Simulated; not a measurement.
# Ho4Cl4O4, PBE: a self-consistent calculation at fixed positions

Program: an electronic-structure code (development build), plane waves with its own PAW datasets. The cell is a crystal's, with a point defect. It was generated, and needn't be a real material. It carries a charge of +1 e.

## Input

Lengths are in Å, energies in eV and positions fractional. Keys for the starting density, mixing and convergence are left out.

```yaml
crystal:
  lattice:
    - [3.991123, 0.044927, -6.688819]
    - [0.022945, 3.945463, -0.012962]
    - [4.052494, 0.000963, 6.725007]
  atoms:
    - { symbol: Ho, position: [0.413619, 0.485715, 0.571051], spin: 4.0 }
    - { symbol: Ho, position: [0.904754, 0.505631, 0.076751], spin: -4.0 }
    - { symbol: Ho, position: [0.34984, 0.001524, 0.183494], spin: -4.0 }
    - { symbol: Cl, position: [0.825793, 0.035408, 0.645352] }
    - { symbol: O, position: [0.002472, 0.007429, 0.003619] }
    - { symbol: O, position: [0.510281, 0.032963, 0.508316] }
    - { symbol: O, position: [0.248968, 0.473752, 0.24362] }
    - { symbol: O, position: [0.735653, 0.516437, 0.747425] }
    - { symbol: Cl, position: [0.183389, 0.49672, 0.833921] }
    - { symbol: Cl, position: [0.70198, 0.491509, 0.307357] }
    - { symbol: Cl, position: [0.059206, 0.011324, 0.428646] }
    - { symbol: Ho, position: [0.57568, 0.992729, 0.939264], spin: -4.0 }
kpoints:
  mp_grid: { grid: [3, 5, 3], shift: [0.5, 0.0, 0.0] }
magnetization:
  spin_polarized: true
scf:
  occupations: { method: cold, width: 0.0125 }
hamiltonian:
  pseudopotentials: { kind: paw }
  xc: pbe
total_charge: 1
basis:
  ecutwfc: 420
```

## Result

- Free energy: -51884.5780 eV per cell, -4323.7148 eV per atom (its zero depends on the PAW datasets)
- Energy extrapolated to zero smearing: -51884.5780 eV per cell
- Valence electrons: 135
- k-points at the start of the run: 23
- Spin: collinear
- Total spin moment of the cell: about -9.1 μB

Electrons near each atom are the smooth valence density's integral over a sphere (radii in Å: Ho 1.40, Cl 1.28, O 0.95). The spheres may overlap, only waves up to 11 Å⁻¹ are summed, and the values aren't ionic charges. The spin moments are the program's own, from other spheres that don't overlap.

| Atom | Electrons | Spin moment, μB |
|---|---|---|
| Ho 1 | 19.01 | 3.73 |
| Ho 2 | 18.91 | -3.76 |
| Ho 3 | 18.86 | -3.78 |
| Cl 4 | 5.91 | -0.72 |
| O 5 | 5.55 | -0.25 |
| O 6 | 5.64 | -0.20 |
| O 7 | 5.69 | -0.06 |
| O 8 | 5.49 | -0.27 |
| Cl 9 | 6.08 | -0.02 |
| Cl 10 | 6.12 | -0.01 |
| Cl 11 | 6.16 | -0.08 |
| Ho 12 | 18.85 | -3.21 |

Long-wave Fourier components of the smooth valence density, as the integral over the cell of the density times exp(-iG·r), in electrons:

| h k l | d, Å | Re | Im |
|---|---|---|---|
| 0 0 1 | 6.926 | 16.5 | -8.93 |
| 1 0 0 | 6.870 | -19.3 | -2.12 |
| 1 0 -1 | 6.707 | 29.2 | 20.5 |
| 1 0 1 | 4.021 | 0.18 | 4.63 |
| 0 1 0 | 3.945 | -0.29 | -3.59 |
| 1 0 -2 | 3.923 | 5.47 | 11.2 |
| 2 0 -1 | 3.893 | -13.1 | -11.0 |
| 0 0 2 | 3.463 | 14.9 | -19.7 |
| 1 1 0 | 3.441 | -17.1 | -2.63 |
| 0 1 1 | 3.438 | 12.4 | -1.89 |
| 2 0 0 | 3.435 | 10.7 | 21.8 |
| 0 1 -1 | 3.418 | 13.2 | 9.46 |
| 1 1 -1 | 3.410 | -13.4 | -23.9 |
| 1 -1 0 | 3.402 | -13.4 | -4.84 |

This state isn't known to be the ground state. An open f shell has many self-consistent states, and a run often ends in a higher one.
